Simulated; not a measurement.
# Te4V2, PBE with spin-orbit coupling: a self-consistent calculation at fixed positions

Program: an electronic-structure code (development build), plane waves with its own PAW datasets. The cell is a known structure type with other elements put in, at an estimated volume. It was generated, and needn't be a real material.

## Input

Lengths are in Å, energies in eV and positions fractional. Keys for the starting density, mixing and convergence are left out.

```yaml
crystal:
  lattice:
    - [0.0, 6.80441673, 0.0]
    - [-1.96426695, 3.40220836, 5.38967753]
    - [1.96426695, 3.40220836, 5.38967753]
  atoms:
    - { symbol: Te, position: [0.20835, 0.12505, 0.12495] }
    - { symbol: Te, position: [0.70835, 0.62505, 0.62495] }
    - { symbol: Te, position: [0.29165, 0.37495, 0.37505] }
    - { symbol: Te, position: [0.79165, 0.87495, 0.87505] }
    - { symbol: V, position: [0.0, 0.0, 0.0], spin: 2, spin_axis: [0.29452, 0.51012, 0.80811] }
    - { symbol: V, position: [0.5, 0.5, 0.5], spin: 2, spin_axis: [0.29452, 0.51012, 0.80811] }
kpoints:
  mp_grid: { grid: [3, 5, 5], shift: [0.5, 0.0, 0.0] }
magnetization:
  noncollinear: true
  spin_orbit: true
scf:
  occupations: { method: fermi_dirac }
hamiltonian:
  pseudopotentials: { kind: paw_fr }
  xc: pbe
basis:
  ecutwfc: 420
```

## Result

- Free energy: -33756.4217 eV per cell, -5626.0703 eV per atom (its zero depends on the PAW datasets)
- Energy extrapolated to zero smearing: -33756.3163 eV per cell
- Valence electrons: 90
- k-points at the start of the run: 38
- Spin: spinor wavefunctions
- Total spin moment of the cell: about (0.1, 3.0, -0.2) μB

Electrons near each atom are the smooth valence density's integral over a sphere (radii in Å: Te 1.40, V 1.40). The spheres may overlap, only waves up to 11 Å⁻¹ are summed, and the values aren't ionic charges. The spin moments are the program's own, under a smooth weight round each atom that overlaps its neighbours', so an atom can show some of a neighbour's spin and they needn't add up to the total.

| Atom | Electrons | Spin moment (x, y, z), μB |
|---|---|---|
| Te 1 | 14.22 | 0.00, -0.05, 0.00 |
| Te 2 | 14.22 | 0.00, -0.05, 0.00 |
| Te 3 | 14.22 | 0.00, -0.05, 0.00 |
| Te 4 | 14.22 | 0.00, -0.05, 0.00 |
| V 5 | 12.33 | 0.07, 1.38, -0.12 |
| V 6 | 12.33 | 0.07, 1.38, -0.12 |

Long-wave Fourier components of the smooth valence density, as its integral over the cell times exp(-iG·r), in electrons:

| h k l | d, Å | Re | Im |
|---|---|---|---|
| 0 1 1 | 5.390 | 22.2 | 0.00 |
| 1 0 1 | 3.402 | -2.58 | 0.00 |
| 1 1 0 | 3.402 | -2.60 | 0.00 |
| 2 1 1 | 3.402 | -2.58 | 0.00 |
| 1 0 -1 | 2.877 | 47.4 | 0.00 |
| 1 -1 0 | 2.877 | 47.5 | 0.00 |
| 1 1 2 | 2.877 | -15.2 | 0.00 |
| 1 2 1 | 2.877 | -15.2 | 0.00 |
| 2 0 0 | 2.877 | -15.2 | 0.00 |
| 2 2 2 | 2.877 | 47.4 | 0.00 |
| 0 2 2 | 2.695 | -18.7 | 0.00 |
| 1 -2 -1 | 2.112 | 25.1 | 0.00 |
| 1 -1 -2 | 2.112 | 25.1 | 0.00 |
| 1 2 3 | 2.112 | 25.0 | 0.00 |

This state isn't known to be the ground state.
